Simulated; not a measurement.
# CoAl3, a composed functional: a self-consistent calculation at fixed positions

Program: an electronic-structure code (development build), plane waves with its own PAW datasets. The cell is a known structure type with other elements put in, then strained and with its atoms displaced. It was generated, and needn't be a real material.

## Input

Lengths are in Å, energies in eV and positions fractional. Keys for the starting density, mixing and convergence are left out.

```yaml
crystal:
  lattice:
    - [3.786635, -0.010844, -0.011814]
    - [-0.010844, 3.742185, 0.069181]
    - [-0.011814, 0.069181, 3.742286]
  atoms:
    - { symbol: Co, position: [0.005364, 0.981933, 0.990047] }
    - { symbol: Al, position: [0.97241, 0.496217, 0.499488] }
    - { symbol: Al, position: [0.499987, 0.028377, 0.451903] }
    - { symbol: Al, position: [0.513222, 0.492746, 0.99424] }
kpoints:
  mp_grid: { grid: [5, 5, 5], shift: [0.0, 0.0, 0.0] }
magnetization:
  spin_polarized: false
scf:
  occupations: { method: tetrahedron }
  lower_state_search: "off"
hamiltonian:
  pseudopotentials: { kind: paw }
  xc: { exchange: { slater: 0.2, rpbe: 0.8 }, correlation: lyp }
basis:
  ecutwfc: 420
```

## Result

- Free energy: -6710.9026 eV per cell, -1677.7257 eV per atom (its zero depends on the PAW datasets)
- Valence electrons: 26
- k-points at the start of the run: 63
- Spin: not polarised

Electrons near each atom are the smooth valence density's integral over a sphere (radii in Å: Co 1.39, Al 1.40). The spheres may overlap, only waves up to 11 Å⁻¹ are summed, and the values aren't ionic charges.

| Atom | Electrons |
|---|---|
| Co 1 | 16.89 |
| Al 2 | 2.52 |
| Al 3 | 2.54 |
| Al 4 | 2.53 |

Long-wave Fourier components of the smooth valence density, as its integral over the cell times exp(-iG·r), in electrons:

| h k l | d, Å | Re | Im |
|---|---|---|---|
| 1 0 0 | 3.787 | 12.9 | -0.16 |
| 0 0 1 | 3.740 | 12.9 | 0.55 |
| 0 1 0 | 3.740 | 12.8 | 1.30 |
| 0 1 1 | 2.695 | 11.4 | 2.05 |
| 1 0 -1 | 2.669 | 11.5 | -1.29 |
| 1 -1 0 | 2.668 | 11.4 | -1.95 |
| 1 1 0 | 2.654 | 11.5 | 0.94 |
| 1 0 1 | 2.653 | 11.5 | 0.39 |
| 0 1 -1 | 2.597 | 11.5 | 0.75 |
| 1 -1 -1 | 2.204 | 10.0 | -2.12 |
| 1 1 1 | 2.187 | 10.0 | 1.43 |
| 1 1 -1 | 2.142 | 9.83 | 0.22 |
| 1 -1 1 | 2.142 | 9.80 | -0.88 |
| 2 0 0 | 1.893 | 8.53 | -0.65 |

This state isn't known to be the ground state.
